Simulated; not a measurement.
# Cs2Er2Cd2Te6, PBE: a self-consistent calculation at fixed positions

Program: an electronic-structure code (development build), plane waves with its own PAW datasets. The cell is a known structure type with other elements put in, at an estimated volume. It was generated, and needn't be a real material.

## Input

Lengths are in Å, energies in eV and positions fractional. Keys for the starting density, mixing and convergence are left out.

```yaml
crystal:
  lattice:
    - [4.502903, 0.0, 0.0]
    - [2.251451, -8.218729, 0.0]
    - [0.0, 0.0, -11.784589]
  atoms:
    - { symbol: Cs, position: [0.2537, 0.4926, 0.75] }
    - { symbol: Cs, position: [0.7463, 0.5074, 0.25] }
    - { symbol: Er, position: [0.0, 0.0, 0.5], spin: 3.0 }
    - { symbol: Er, position: [0.0, 0.0, 0.0], spin: -3.0 }
    - { symbol: Cd, position: [0.46077, 0.07846, 0.25] }
    - { symbol: Cd, position: [0.53923, 0.92154, 0.75] }
    - { symbol: Te, position: [0.0647, 0.8706, 0.25] }
    - { symbol: Te, position: [0.9353, 0.1294, 0.75] }
    - { symbol: Te, position: [0.37325, 0.2535, 0.44784] }
    - { symbol: Te, position: [0.62675, 0.7465, 0.94784] }
    - { symbol: Te, position: [0.62675, 0.7465, 0.55216] }
    - { symbol: Te, position: [0.37325, 0.2535, 0.05216] }
kpoints:
  mp_grid: { grid: [4, 3, 2], shift: [0.5, 0.0, 0.5] }
magnetization:
  spin_polarized: true
scf:
  occupations: { method: fermi_dirac }
hamiltonian:
  pseudopotentials: { kind: paw }
  xc: pbe
basis:
  ecutwfc: 420
```

## Result

- Free energy: -93917.1825 eV per cell, -7826.4319 eV per atom (its zero depends on the PAW datasets)
- Energy extrapolated to zero smearing: -93917.0610 eV per cell
- Valence electrons: 198
- k-points at the start of the run: 12
- Spin: collinear
- Total spin moment of the cell: about 0.0 μB

Electrons near each atom are the smooth valence density's integral over a sphere (radii in Å: Cs 1.40, Er 1.40, Cd 1.40, Te 1.40). The spheres may overlap, only waves up to 11 Å⁻¹ are summed, and the values aren't ionic charges. The spin moments are the program's own, from other spheres that don't overlap.

| Atom | Electrons | Spin moment, μB |
|---|---|---|
| Cs 1 | 6.69 | 0.00 |
| Cs 2 | 6.69 | 0.00 |
| Er 3 | 19.80 | 2.63 |
| Er 4 | 19.80 | -2.63 |
| Cd 5 | 18.82 | 0.00 |
| Cd 6 | 18.82 | 0.00 |
| Te 7 | 14.21 | 0.00 |
| Te 8 | 14.21 | 0.00 |
| Te 9 | 14.18 | 0.01 |
| Te 10 | 14.18 | -0.01 |
| Te 11 | 14.18 | 0.01 |
| Te 12 | 14.18 | -0.01 |

Long-wave Fourier components of the smooth valence density, as its integral over the cell times exp(-iG·r), in electrons:

| h k l | d, Å | Re | Im |
|---|---|---|---|
| 0 1 0 | 8.219 | 77.8 | 0.00 |
| 0 1 1 | 6.741 | -14.3 | 0.00 |
| 0 1 -1 | 6.741 | 14.3 | 0.00 |
| 0 0 2 | 5.892 | 6.15 | 0.00 |
| 0 1 2 | 4.789 | -0.75 | 0.00 |
| 0 1 -2 | 4.789 | -0.75 | 0.00 |
| 1 1 0 | 4.343 | -8.65 | 0.00 |
| 1 0 0 | 4.343 | -8.65 | 0.00 |
| 0 2 0 | 4.109 | 12.5 | 0.00 |
| 1 1 1 | 4.075 | 18.3 | 0.00 |
| 1 1 -1 | 4.075 | -18.3 | 0.00 |
| 1 0 1 | 4.075 | -18.3 | 0.00 |
| 1 0 -1 | 4.075 | 18.3 | 0.00 |
| 0 2 1 | 3.880 | -3.18 | 0.00 |

This state isn't known to be the ground state. An open f shell has many self-consistent states, and a run often ends in a higher one.
